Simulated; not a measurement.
# Ir3Ni, PBE: a self-consistent calculation at fixed positions

Program: an electronic-structure code (development build), plane waves with its own PAW datasets. The cell is a known structure type with other elements put in, then strained and with its atoms displaced. It was generated, and needn't be a real material.

## Input

Lengths are in Å, energies in eV and positions fractional. Keys for the starting density, mixing and convergence are left out.

```yaml
crystal:
  lattice:
    - [3.97621, -0.110771, -0.028606]
    - [-0.110771, 4.090584, -0.087869]
    - [-0.028606, -0.087869, 3.923006]
  atoms:
    - { symbol: Ir, position: [0.961701, 0.484321, 0.551445] }
    - { symbol: Ir, position: [0.560087, 0.018642, 0.457731] }
    - { symbol: Ir, position: [0.52929, 0.518416, 0.943966] }
    - { symbol: Ni, position: [0.978936, 0.962075, 0.950146] }
kpoints:
  mp_grid: { grid: [5, 5, 5], shift: [0.5, 0.5, 0.5] }
magnetization:
  spin_polarized: false
scf:
  occupations: { method: fermi_dirac }
  lower_state_search: "off"
hamiltonian:
  pseudopotentials: { kind: paw }
  xc: pbe
basis:
  ecutwfc: 420
```

## Result

- Free energy: -41643.2390 eV per cell, -10410.8098 eV per atom (its zero depends on the PAW datasets)
- Energy extrapolated to zero smearing: -41643.1255 eV per cell
- Valence electrons: 69
- k-points at the start of the run: 63
- Spin: not polarised

Electrons near each atom are the smooth valence density's integral over a sphere (radii in Å: Ir 1.40, Ni 1.38). The spheres may overlap, only waves up to 11 Å⁻¹ are summed, and the values aren't ionic charges.

| Atom | Electrons |
|---|---|
| Ir 1 | 16.13 |
| Ir 2 | 15.92 |
| Ir 3 | 16.02 |
| Ni 4 | 17.68 |

Long-wave Fourier components of the smooth valence density, as its integral over the cell times exp(-iG·r), in electrons:

| h k l | d, Å | Re | Im |
|---|---|---|---|
| 0 1 0 | 4.083 | 2.44 | 2.37 |
| 1 0 0 | 3.971 | 3.42 | 11.8 |
| 0 0 1 | 3.920 | 2.47 | 9.57 |
| 1 -1 0 | 2.929 | 4.09 | -0.99 |
| 0 1 -1 | 2.893 | 4.63 | 10.8 |
| 1 0 -1 | 2.813 | 4.56 | -8.14 |
| 1 1 0 | 2.771 | 4.27 | 3.34 |
| 1 0 1 | 2.767 | 2.78 | 3.81 |
| 0 1 1 | 2.767 | 2.11 | 1.33 |
| 1 -1 1 | 2.369 | 33.4 | 3.21 |
| 1 -1 -1 | 2.324 | 30.0 | -8.09 |
| 1 1 -1 | 2.308 | 28.1 | -4.20 |
| 1 1 1 | 2.220 | 28.8 | 6.08 |
| 0 2 0 | 2.041 | 26.6 | 3.31 |

This state isn't known to be the ground state.
